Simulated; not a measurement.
# F6CrHg, PBE +U: a self-consistent calculation at fixed positions

Program: an electronic-structure code (development build), plane waves with its own PAW datasets. The cell is strained, with displaced atoms. It was generated, and needn't be a real material.

## Input

Lengths are in Å, energies in eV and positions fractional. Keys for the starting density, mixing and convergence are left out.

```yaml
crystal:
  lattice:
    - [5.246449, -0.019941, -0.043967]
    - [-2.640494, 4.379849, 0.050737]
    - [-0.029256, -2.882462, 4.786997]
  atoms:
    - { symbol: F, position: [0.243808, 0.841154, 0.756338] }
    - { symbol: F, position: [0.958142, 0.183512, 0.807912] }
    - { symbol: F, position: [0.605296, 0.555296, 0.779797] }
    - { symbol: F, position: [0.747324, 0.117293, 0.220454] }
    - { symbol: F, position: [0.076766, 0.845803, 0.233724] }
    - { symbol: F, position: [0.386175, 0.476131, 0.255125] }
    - { symbol: Cr, position: [0.971449, 0.950459, 0.984266], spin: 3.0 }
    - { symbol: Hg, position: [0.498713, 0.010175, 0.485232] }
kpoints:
  mp_grid: { grid: [4, 5, 4], shift: [0.5, 0.0, 0.0] }
magnetization:
  spin_polarized: true
scf:
  occupations: { method: fermi_dirac }
hamiltonian:
  pseudopotentials: { kind: paw }
  xc: pbe
  hubbard:
    projectors: all-electron-ortho-atomic
    sites: [{ species: Cr, l: d, u_eff: 5.17 }]
    double_counting: amf
total_charge: -1
basis:
  ecutwfc: 420
```

## Result

- Free energy: -22037.2748 eV per cell, -2754.6594 eV per atom (its zero depends on the PAW datasets)
- Energy extrapolated to zero smearing: -22037.2748 eV per cell
- Valence electrons: 77
- k-points at the start of the run: 40
- Spin: collinear
- Total spin moment of the cell: about 1.0 μB

Electrons near each atom are the smooth valence density's integral over a sphere (radii in Å: F 0.96, Cr 1.40, Hg 1.40). The spheres may overlap, only waves up to 11 Å⁻¹ are summed, and the values aren't ionic charges. The spin moments are the program's own, from other spheres that don't overlap.

| Atom | Electrons | Spin moment, μB |
|---|---|---|
| F 1 | 6.71 | 0.01 |
| F 2 | 6.73 | 0.03 |
| F 3 | 6.80 | 0.03 |
| F 4 | 6.76 | 0.01 |
| F 5 | 6.78 | 0.04 |
| F 6 | 6.72 | 0.01 |
| Cr 7 | 14.43 | 0.67 |
| Hg 8 | 18.67 | 0.00 |

Eigenvalues of the Hubbard occupation matrices (spin up; spin down):

- Cr 7 3d: 0.09 0.20 0.23 0.98 0.98; 0.10 0.12 0.22 0.26 0.98

Long-wave Fourier components of the smooth valence density, as its integral over the cell times exp(-iG·r), in electrons:

| h k l | d, Å | Re | Im |
|---|---|---|---|
| 0 0 1 | 4.805 | 0.62 | -0.78 |
| 1 -1 0 | 4.333 | -1.02 | -0.12 |
| 1 0 0 | 4.271 | -2.62 | 0.26 |
| 0 1 -1 | 4.167 | -1.23 | 4.83 |
| 1 0 -1 | 3.820 | 26.7 | 1.19 |
| 1 -1 1 | 3.789 | 26.4 | 3.55 |
| 0 1 0 | 3.758 | 26.2 | 3.84 |
| 1 -1 -1 | 2.846 | 19.8 | -0.57 |
| 1 0 1 | 2.798 | 21.9 | 5.63 |
| 0 1 -2 | 2.763 | 16.9 | -2.03 |
| 2 -1 0 | 2.623 | 6.19 | 1.45 |
| 1 -2 1 | 2.555 | 5.44 | 0.22 |
| 1 1 -1 | 2.538 | 1.01 | 1.10 |
| 1 0 -2 | 2.433 | -2.79 | 2.97 |

This state isn't known to be the ground state.
